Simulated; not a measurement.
# IrP6Ba, a composed functional: a self-consistent calculation at fixed positions

Program: an electronic-structure code (development build), plane waves with its own PAW datasets. The cell is disordered. It was generated, and needn't be a real material.

## Input

Lengths are in Å, energies in eV and positions fractional. Keys for the starting density, mixing and convergence are left out.

```yaml
crystal:
  lattice:
    - [4.90489, 0.587342, -1.906294]
    - [0.151546, 5.720442, 0.783387]
    - [-0.014328, -0.216008, 6.010229]
  atoms:
    - { symbol: Ir, position: [0.864556, 0.553092, 0.859191] }
    - { symbol: P, position: [0.124895, 0.276594, 0.643462] }
    - { symbol: P, position: [0.496423, 0.835021, 0.470264] }
    - { symbol: P, position: [0.031303, 0.695753, 0.441485] }
    - { symbol: P, position: [0.624281, 0.163954, 0.758295] }
    - { symbol: P, position: [0.059026, 0.974087, 0.101636] }
    - { symbol: P, position: [0.6013, 0.847562, 0.046989] }
    - { symbol: Ba, position: [0.524187, 0.338038, 0.215181] }
kpoints:
  mp_grid: { grid: [4, 3, 3], shift: [0.5, 0.0, 0.5] }
magnetization:
  spin_polarized: false
scf:
  occupations: { method: fermi_dirac }
  lower_state_search: "off"
hamiltonian:
  pseudopotentials: { kind: paw }
  xc: { exchange: rpw86, correlation: pbe }
basis:
  ecutwfc: 420
```

## Result

- Free energy: -22627.6018 eV per cell, -2828.4502 eV per atom (its zero depends on the PAW datasets)
- Energy extrapolated to zero smearing: -22627.5096 eV per cell
- Valence electrons: 57
- k-points at the start of the run: 18
- Spin: not polarised

Electrons near each atom are the smooth valence density's integral over a sphere (radii in Å: Ir 1.40, P 1.39, Ba 1.40). The spheres may overlap, only waves up to 11 Å⁻¹ are summed, and the values aren't ionic charges.

| Atom | Electrons |
|---|---|
| Ir 1 | 15.63 |
| P 2 | 4.28 |
| P 3 | 4.28 |
| P 4 | 4.24 |
| P 5 | 4.45 |
| P 6 | 4.34 |
| P 7 | 4.41 |
| Ba 8 | 7.43 |

Long-wave Fourier components of the smooth valence density, as its integral over the cell times exp(-iG·r), in electrons:

| h k l | d, Å | Re | Im |
|---|---|---|---|
| 0 1 0 | 5.697 | -9.65 | 2.19 |
| 0 0 1 | 5.541 | 7.94 | 5.68 |
| 1 0 0 | 4.885 | 3.19 | 11.3 |
| 1 0 -1 | 4.634 | 10.6 | -0.96 |
| 0 1 1 | 4.287 | -5.15 | -6.69 |
| 1 1 0 | 3.976 | -10.6 | -2.30 |
| 0 1 -1 | 3.718 | -3.70 | 8.16 |
| 1 1 -1 | 3.607 | -9.80 | 8.82 |
| 1 -1 -1 | 3.583 | -2.19 | -0.89 |
| 1 -1 0 | 3.488 | -3.78 | -12.1 |
| 1 0 1 | 3.125 | -3.26 | 14.4 |
| 1 1 1 | 2.951 | 1.98 | -12.2 |
| 1 0 -2 | 2.931 | 9.52 | -8.51 |
| 0 2 0 | 2.849 | 2.94 | -1.66 |

This state isn't known to be the ground state.
